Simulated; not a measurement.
# In2Se4Tl2, a composed functional: a self-consistent calculation at fixed positions

Program: an electronic-structure code (development build), plane waves with its own PAW datasets. The cell is strained, with displaced atoms. It was generated, and needn't be a real material.

## Input

Lengths are in Å, energies in eV and positions fractional. Keys for the starting density, mixing and convergence are left out.

```yaml
crystal:
  lattice:
    - [-4.091032, 4.073438, 3.375956]
    - [4.139338, -4.024491, 3.375199]
    - [4.032903, 3.966361, -3.31819]
  atoms:
    - { symbol: In, position: [0.758014, 0.228777, 0.423162] }
    - { symbol: In, position: [0.304949, 0.801946, 0.511668] }
    - { symbol: Se, position: [0.704419, 0.178957, 0.793129] }
    - { symbol: Se, position: [0.213265, 0.287805, 0.501866] }
    - { symbol: Se, position: [0.258263, 0.791381, 0.149578] }
    - { symbol: Se, position: [0.7887, 0.651589, 0.490436] }
    - { symbol: Tl, position: [0.251681, 0.263177, 0.050556] }
    - { symbol: Tl, position: [0.728185, 0.728315, 0.974149] }
kpoints:
  mp_grid: { grid: [4, 4, 3], shift: [0.5, 0.0, 0.5] }
magnetization:
  spin_polarized: false
scf:
  occupations: { method: methfessel_paxton, width: 0.0893 }
  lower_state_search: "off"
hamiltonian:
  pseudopotentials: { kind: paw }
  xc: { exchange: slater, correlation: lyp }
basis:
  ecutwfc: 420
```

## Result

- Free energy: -54248.5595 eV per cell, -6781.0699 eV per atom (its zero depends on the PAW datasets)
- Energy extrapolated to zero smearing: -54248.5595 eV per cell
- Valence electrons: 116
- k-points at the start of the run: 24
- Spin: not polarised

Electrons near each atom are the smooth valence density's integral over a sphere (radii in Å: In 1.40, Se 1.40, Tl 1.40). The spheres may overlap, only waves up to 11 Å⁻¹ are summed, and the values aren't ionic charges.

| Atom | Electrons |
|---|---|
| In 1 | 11.42 |
| In 2 | 11.67 |
| Se 3 | 15.07 |
| Se 4 | 14.80 |
| Se 5 | 15.08 |
| Se 6 | 14.83 |
| Tl 7 | 11.18 |
| Tl 8 | 11.15 |

Long-wave Fourier components of the smooth valence density, as the integral over the cell of the density times exp(-iG·r), in electrons:

| h k l | d, Å | Re | Im |
|---|---|---|---|
| 1 -1 0 | 5.772 | -6.18 | -2.09 |
| 0 0 1 | 5.689 | -16.0 | -4.26 |
| 0 1 0 | 5.241 | 0.75 | -1.83 |
| 1 0 0 | 5.207 | -2.61 | -0.09 |
| 1 0 -1 | 5.168 | 15.9 | 0.33 |
| 0 1 -1 | 5.133 | -5.14 | 3.38 |
| 1 -1 -1 | 4.085 | 8.09 | 2.06 |
| 1 -1 1 | 4.019 | 0.39 | 1.63 |
| 1 1 -1 | 3.375 | 12.6 | 9.55 |
| 1 -2 0 | 3.228 | -37.4 | 8.46 |
| 0 1 1 | 3.217 | 19.1 | 7.71 |
| 2 -1 -1 | 3.212 | -32.6 | 3.82 |
| 2 -1 0 | 3.204 | 17.6 | -4.00 |
| 1 0 1 | 3.192 | -23.4 | -6.38 |

This state isn't known to be the ground state.
